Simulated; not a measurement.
# Cs2Fe4S6, a composed functional: a self-consistent calculation at fixed positions

Program: an electronic-structure code (development build), plane waves with its own PAW datasets. The cell is strained, with displaced atoms. It was generated, and needn't be a real material.

## Input

Lengths are in Å, energies in eV and positions fractional. Keys for the starting density, mixing and convergence are left out.

```yaml
crystal:
  lattice:
    - [4.897587, 5.770535, 0.056394]
    - [5.085721, -5.925156, -0.256939]
    - [0.115491, -0.148299, -5.476294]
  atoms:
    - { symbol: Cs, position: [0.660978, 0.329839, 0.786531] }
    - { symbol: Cs, position: [0.333943, 0.680045, 0.227184] }
    - { symbol: Fe, position: [0.874035, 0.857073, 0.042101] }
    - { symbol: Fe, position: [0.144264, 0.145273, 0.493366] }
    - { symbol: Fe, position: [0.156962, 0.166154, 0.022096] }
    - { symbol: Fe, position: [0.853435, 0.868796, 0.529204] }
    - { symbol: S, position: [0.106817, 0.887419, 0.774352] }
    - { symbol: S, position: [0.870623, 0.114074, 0.237869] }
    - { symbol: S, position: [0.618045, 0.867611, 0.752637] }
    - { symbol: S, position: [0.406511, 0.1784, 0.25541] }
    - { symbol: S, position: [0.843528, 0.617484, 0.220311] }
    - { symbol: S, position: [0.183795, 0.399172, 0.770298] }
kpoints:
  mp_grid: { grid: [3, 3, 4], shift: [0.5, 0.5, 0.5] }
magnetization:
  spin_polarized: false
scf:
  occupations: { method: fermi_dirac }
  lower_state_search: "off"
hamiltonian:
  pseudopotentials: { kind: paw }
  xc:
    exchange: { pbe: { weight: 1.0, kappa: 0.768, mu: 0.1739 } }
    correlation: lyp
basis:
  ecutwfc: 420
```

## Result

- Free energy: -34466.0811 eV per cell, -2872.1734 eV per atom (its zero depends on the PAW datasets)
- Energy extrapolated to zero smearing: -34465.8536 eV per cell
- Valence electrons: 118
- k-points at the start of the run: 18
- Spin: not polarised

Electrons near each atom are the smooth valence density's integral over a sphere (radii in Å: Cs 1.40, Fe 1.40, S 1.32). The spheres may overlap, only waves up to 11 Å⁻¹ are summed, and the values aren't ionic charges.

| Atom | Electrons |
|---|---|
| Cs 1 | 6.68 |
| Cs 2 | 6.68 |
| Fe 3 | 15.99 |
| Fe 4 | 15.45 |
| Fe 5 | 15.70 |
| Fe 6 | 15.68 |
| S 7 | 5.32 |
| S 8 | 5.29 |
| S 9 | 5.25 |
| S 10 | 5.24 |
| S 11 | 5.34 |
| S 12 | 5.22 |

Long-wave Fourier components of the smooth valence density, as its integral over the cell times exp(-iG·r), in electrons:

| h k l | d, Å | Re | Im |
|---|---|---|---|
| 0 1 0 | 7.699 | 35.3 | -2.36 |
| 1 0 0 | 7.475 | 34.0 | -1.09 |
| 1 -1 0 | 5.840 | 54.3 | 0.54 |
| 0 0 1 | 5.467 | 4.37 | -3.77 |
| 1 1 0 | 4.987 | -10.0 | 5.03 |
| 0 1 1 | 4.603 | -2.50 | -1.59 |
| 1 0 -1 | 4.421 | 3.27 | 0.96 |
| 1 0 1 | 4.404 | -2.09 | -3.67 |
| 0 1 -1 | 4.325 | -4.56 | 1.17 |
| 1 -1 -1 | 4.101 | -0.74 | 0.06 |
| 1 -1 1 | 3.890 | -1.26 | -5.25 |
| 0 2 0 | 3.849 | -18.8 | 2.72 |
| 1 1 1 | 3.760 | -2.35 | 1.65 |
| 2 0 0 | 3.737 | -17.0 | 1.26 |

This state isn't known to be the ground state.
